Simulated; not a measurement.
# RhPtGa4, r2SCAN: a self-consistent calculation at fixed positions

Program: an electronic-structure code (development build), plane waves with its own PAW datasets. The cell is a crystal's, with a point defect. It was generated, and needn't be a real material.

## Input

Lengths are in Å, energies in eV and positions fractional. Keys for the starting density, mixing and convergence are left out.

```yaml
crystal:
  lattice:
    - [-2.724959, 5.720719, 2.881838]
    - [2.746348, -0.013382, 2.929992]
    - [2.74359, 2.874987, -0.010623]
  atoms:
    - { symbol: Rh, position: [0.013614, 0.028787, 0.950593] }
    - { symbol: Pt, position: [0.507778, 0.484588, 0.017445] }
    - { symbol: Ga, position: [0.125511, 0.385666, 0.247351] }
    - { symbol: Ga, position: [0.619252, 0.882604, 0.242006] }
    - { symbol: Ga, position: [0.361181, 0.135087, 0.758272] }
    - { symbol: Ga, position: [0.881381, 0.638784, 0.723973] }
kpoints:
  mp_grid: { grid: [3, 5, 6], shift: [0.0, 0.5, 0.5] }
magnetization:
  spin_polarized: false
scf:
  occupations: { method: fermi_dirac }
  lower_state_search: "off"
hamiltonian:
  pseudopotentials: { kind: paw }
  xc: r2scan
basis:
  ecutwfc: 500
```

## Result

- Free energy: -34115.5562 eV per cell, -5685.9260 eV per atom (its zero depends on the PAW datasets)
- Energy extrapolated to zero smearing: -34115.5198 eV per cell
- Valence electrons: 87
- k-points at the start of the run: 45
- Spin: not polarised

Electrons near each atom are the smooth valence density's integral over a sphere (radii in Å: Rh 1.40, Pt 1.40, Ga 1.40). The spheres may overlap, only waves up to 11 Å⁻¹ are summed, and the values aren't ionic charges.

| Atom | Electrons |
|---|---|
| Rh 1 | 16.86 |
| Pt 2 | 17.55 |
| Ga 3 | 12.46 |
| Ga 4 | 12.42 |
| Ga 5 | 12.52 |
| Ga 6 | 12.37 |

Long-wave Fourier components of the smooth valence density, as its integral over the cell times exp(-iG·r), in electrons:

| h k l | d, Å | Re | Im |
|---|---|---|---|
| 1 0 0 | 6.520 | 0.01 | -1.90 |
| 0 1 0 | 3.513 | -0.37 | -3.13 |
| 1 0 1 | 3.465 | -1.50 | 4.46 |
| 0 1 1 | 3.340 | 1.32 | 0.71 |
| 1 -1 0 | 3.296 | 23.7 | -0.57 |
| 0 0 1 | 3.292 | 22.3 | 2.14 |
| 1 1 1 | 3.277 | 23.5 | -0.23 |
| 2 0 0 | 3.260 | 22.7 | -3.30 |
| 1 1 0 | 2.923 | -14.9 | -0.63 |
| 2 0 1 | 2.871 | -14.8 | -3.72 |
| 1 -1 -1 | 2.740 | -14.6 | -3.94 |
| 2 1 1 | 2.638 | 0.50 | -0.52 |
| 1 0 -1 | 2.596 | -2.77 | -6.22 |
| 2 -1 0 | 2.581 | -0.60 | 0.04 |

This state isn't known to be the ground state.
